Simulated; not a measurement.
# NbKO3, r2SCAN with spin-orbit coupling: a self-consistent calculation at fixed positions

Program: an electronic-structure code (development build), plane waves with its own PAW datasets. The cell is strained, with displaced atoms. It was generated, and needn't be a real material.

## Input

Lengths are in Å, energies in eV and positions fractional. Keys for the starting density, mixing and convergence are left out.

```yaml
crystal:
  lattice:
    - [-2.837057, -0.045241, 2.923077]
    - [-0.034902, -3.958698, 0.028054]
    - [2.889009, 0.004831, 2.97482]
  atoms:
    - { symbol: Nb, position: [0.980748, 0.978544, 0.997647], spin: 1, spin_axis: [0.69668, 0.00116, 0.71738] }
    - { symbol: K, position: [0.541368, 0.514938, 0.517238] }
    - { symbol: O, position: [0.002602, 0.513324, 0.021609] }
    - { symbol: O, position: [0.039728, 0.007899, 0.545607] }
    - { symbol: O, position: [0.552065, 0.989126, 0.070225] }
kpoints:
  mp_grid: { grid: [5, 5, 4], shift: [0.5, 0.5, 0.5] }
magnetization:
  noncollinear: true
  spin_orbit: true
scf:
  occupations: { method: gaussian, width: 0.0429 }
hamiltonian:
  pseudopotentials: { kind: paw_fr }
  xc: r2scan
basis:
  ecutwfc: 500
```

## Result

- Free energy: -7811.5757 eV per cell, -1562.3151 eV per atom (its zero depends on the PAW datasets)
- Energy extrapolated to zero smearing: -7811.5757 eV per cell
- Valence electrons: 40
- k-points at the start of the run: 100
- Spin: spinor wavefunctions, with every site's spin moment under 0.01 μB

Electrons near each atom are the smooth valence density's integral over a sphere (radii in Å: Nb 1.40, K 1.40, O 0.95). The spheres may overlap, only waves up to 11 Å⁻¹ are summed, and the values aren't ionic charges.

| Atom | Electrons |
|---|---|
| Nb 1 | 12.33 |
| K 2 | 7.91 |
| O 3 | 5.83 |
| O 4 | 5.75 |
| O 5 | 5.84 |

Long-wave Fourier components of the smooth valence density, as the integral over the cell of the density times exp(-iG·r), in electrons:

| h k l | d, Å | Re | Im |
|---|---|---|---|
| 0 0 1 | 4.145 | 7.20 | -0.61 |
| 1 0 0 | 4.071 | 7.77 | 3.00 |
| 0 1 0 | 3.958 | 7.28 | 2.27 |
| 1 0 1 | 2.948 | 8.45 | 3.93 |
| 1 1 0 | 2.870 | 6.19 | 0.28 |
| 0 1 -1 | 2.867 | 6.21 | 1.69 |
| 1 0 -1 | 2.862 | 6.59 | -0.19 |
| 0 1 1 | 2.858 | 6.56 | 0.85 |
| 1 -1 0 | 2.807 | 6.72 | -0.33 |
| 1 1 1 | 2.381 | -8.32 | 8.56 |
| 1 -1 1 | 2.349 | -8.22 | 5.83 |
| 1 1 -1 | 2.339 | -10.0 | 1.37 |
| 1 -1 -1 | 2.300 | -9.75 | -1.15 |
| 0 0 2 | 2.072 | 14.9 | -5.70 |

This state isn't known to be the ground state.
